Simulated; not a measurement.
# Cl6Ir2, BLYP: a self-consistent calculation at fixed positions

Program: an electronic-structure code (development build), plane waves with its own PAW datasets. The cell is a known structure type with other elements put in, at an estimated volume. It was generated, and needn't be a real material.

## Input

Lengths are in Å, energies in eV and positions fractional. Keys for the starting density, mixing and convergence are left out.

```yaml
crystal:
  lattice:
    - [6.110948, 0.0, 0.0]
    - [3.055474, -5.325255, 0.0]
    - [1.971693, 0.0, -5.825101]
  atoms:
    - { symbol: Cl, position: [0.419, 0.656, 0.228] }
    - { symbol: Cl, position: [0.925, 0.656, 0.772] }
    - { symbol: Cl, position: [0.581, 0.344, 0.772] }
    - { symbol: Cl, position: [0.075, 0.344, 0.228] }
    - { symbol: Ir, position: [0.167, 0.666, 0.0] }
    - { symbol: Ir, position: [0.833, 0.334, 0.0] }
    - { symbol: Cl, position: [0.233, 0.0, 0.774] }
    - { symbol: Cl, position: [0.767, 0.0, 0.226] }
kpoints:
  mp_grid: { grid: [4, 4, 3], shift: [0.0, 0.5, 0.0] }
magnetization:
  spin_polarized: false
scf:
  occupations: { method: fermi_dirac }
  lower_state_search: "off"
hamiltonian:
  pseudopotentials: { kind: paw }
  xc: blyp
basis:
  ecutwfc: 420
```

## Result

- Free energy: -30433.0056 eV per cell, -3804.1257 eV per atom (its zero depends on the PAW datasets)
- Energy extrapolated to zero smearing: -30433.0053 eV per cell
- Valence electrons: 76
- k-points at the start of the run: 16
- Spin: not polarised

Electrons near each atom are the smooth valence density's integral over a sphere (radii in Å: Cl 1.28, Ir 1.40). The spheres may overlap, only waves up to 11 Å⁻¹ are summed, and the values aren't ionic charges.

| Atom | Electrons |
|---|---|
| Cl 1 | 6.25 |
| Cl 2 | 6.25 |
| Cl 3 | 6.25 |
| Cl 4 | 6.25 |
| Ir 5 | 15.92 |
| Ir 6 | 15.92 |
| Cl 7 | 6.23 |
| Cl 8 | 6.23 |

Long-wave Fourier components of the smooth valence density, as its integral over the cell times exp(-iG·r), in electrons:

| h k l | d, Å | Re | Im |
|---|---|---|---|
| 0 0 1 | 5.825 | 33.8 | 0.00 |
| 0 1 0 | 5.325 | -15.3 | 0.00 |
| 1 0 0 | 5.086 | 15.0 | 0.00 |
| 1 1 0 | 5.086 | 15.0 | 0.00 |
| 1 0 1 | 4.512 | 13.6 | 0.00 |
| 1 1 1 | 4.512 | 13.6 | 0.00 |
| 0 1 1 | 3.930 | -12.2 | 0.00 |
| 0 1 -1 | 3.930 | -12.2 | 0.00 |
| 1 0 -1 | 3.387 | 10.6 | 0.00 |
| 1 1 -1 | 3.387 | 10.6 | 0.00 |
| 1 2 0 | 3.026 | -19.5 | 0.00 |
| 1 -1 0 | 3.026 | -19.5 | 0.00 |
| 2 1 1 | 3.004 | 17.8 | 0.00 |
| 0 0 2 | 2.913 | 0.25 | 0.00 |

This state isn't known to be the ground state.
